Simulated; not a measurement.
# Be4Te2O10, a composed functional: a self-consistent calculation at fixed positions

Program: an electronic-structure code (development build), plane waves with its own PAW datasets. The cell is a known structure type with other elements put in, at an estimated volume. It was generated, and needn't be a real material.

## Input

Lengths are in Å, energies in eV and positions fractional. Keys for the starting density, mixing and convergence are left out.

```yaml
crystal:
  lattice:
    - [0.0, 4.986791, 0.0]
    - [3.177654, -2.493395, 4.754111]
    - [3.398413, 2.493395, -4.754111]
  atoms:
    - { symbol: Be, position: [0.34399, 0.68034, 0.00216] }
    - { symbol: Be, position: [0.66581, 0.81966, 0.49784] }
    - { symbol: Be, position: [0.65601, 0.31966, 0.99784] }
    - { symbol: Be, position: [0.33419, 0.18034, 0.50216] }
    - { symbol: Te, position: [0.0, 0.0, 0.0] }
    - { symbol: Te, position: [0.0, 0.5, 0.5] }
    - { symbol: O, position: [0.239, 0.0143, 0.1309] }
    - { symbol: O, position: [0.3556, 0.4857, 0.3691] }
    - { symbol: O, position: [0.761, 0.9857, 0.8691] }
    - { symbol: O, position: [0.6444, 0.5143, 0.6309] }
    - { symbol: O, position: [0.7227, 0.8026, 0.128] }
    - { symbol: O, position: [0.0481, 0.6974, 0.372] }
    - { symbol: O, position: [0.2773, 0.1974, 0.872] }
    - { symbol: O, position: [0.9519, 0.3026, 0.628] }
    - { symbol: O, position: [0.1256, 0.75, 0.75] }
    - { symbol: O, position: [0.8744, 0.25, 0.25] }
kpoints:
  mp_grid: { grid: [4, 4, 4], shift: [0.0, 0.5, 0.0] }
magnetization:
  spin_polarized: false
scf:
  occupations: { method: gaussian, width: 0.024 }
  lower_state_search: "off"
hamiltonian:
  pseudopotentials: { kind: paw }
  xc:
    exchange: { pbe: { weight: 1.0, kappa: 0.748, mu: 0.2567 } }
    correlation: lda
basis:
  ecutwfc: 420
```

## Result

- Free energy: -20276.6018 eV per cell, -1267.2876 eV per atom (its zero depends on the PAW datasets)
- Energy extrapolated to zero smearing: -20276.6018 eV per cell
- Valence electrons: 100
- k-points at the start of the run: 20
- Spin: not polarised

Electrons near each atom are the smooth valence density's integral over a sphere (radii in Å: Be 1.31, Te 1.40, O 0.95). The spheres may overlap, only waves up to 11 Å⁻¹ are summed, and the values aren't ionic charges.

| Atom | Electrons |
|---|---|
| Be 1 | 1.17 |
| Be 2 | 1.17 |
| Be 3 | 1.17 |
| Be 4 | 1.17 |
| Te 5 | 18.98 |
| Te 6 | 18.98 |
| O 7 | 6.05 |
| O 8 | 6.05 |
| O 9 | 6.05 |
| O 10 | 6.05 |
| O 11 | 6.01 |
| O 12 | 6.01 |
| O 13 | 6.01 |
| O 14 | 6.01 |
| O 15 | 6.21 |
| O 16 | 6.21 |

Long-wave Fourier components of the smooth valence density, as its integral over the cell times exp(-iG·r), in electrons:

| h k l | d, Å | Re | Im |
|---|---|---|---|
| 0 1 -1 | 4.754 | 40.1 | 0.00 |
| 1 0 0 | 4.416 | 31.7 | 0.00 |
| 1 -1 1 | 4.416 | 31.7 | 0.00 |
| 1 0 1 | 3.973 | -4.66 | 0.00 |
| 1 -1 0 | 3.973 | 4.66 | 0.00 |
| 0 1 1 | 3.287 | 39.1 | 0.00 |
| 1 0 -1 | 3.070 | -2.07 | 0.00 |
| 1 -1 2 | 3.070 | 2.07 | 0.00 |
| 1 1 0 | 3.028 | 2.16 | 0.00 |
| 1 -2 1 | 3.028 | -2.16 | 0.00 |
| 0 0 2 | 2.734 | 7.09 | 0.00 |
| 0 2 0 | 2.675 | 10.6 | 0.00 |
| 1 1 -1 | 2.675 | 8.31 | 0.00 |
| 1 -2 2 | 2.675 | 8.31 | 0.00 |

This state isn't known to be the ground state.
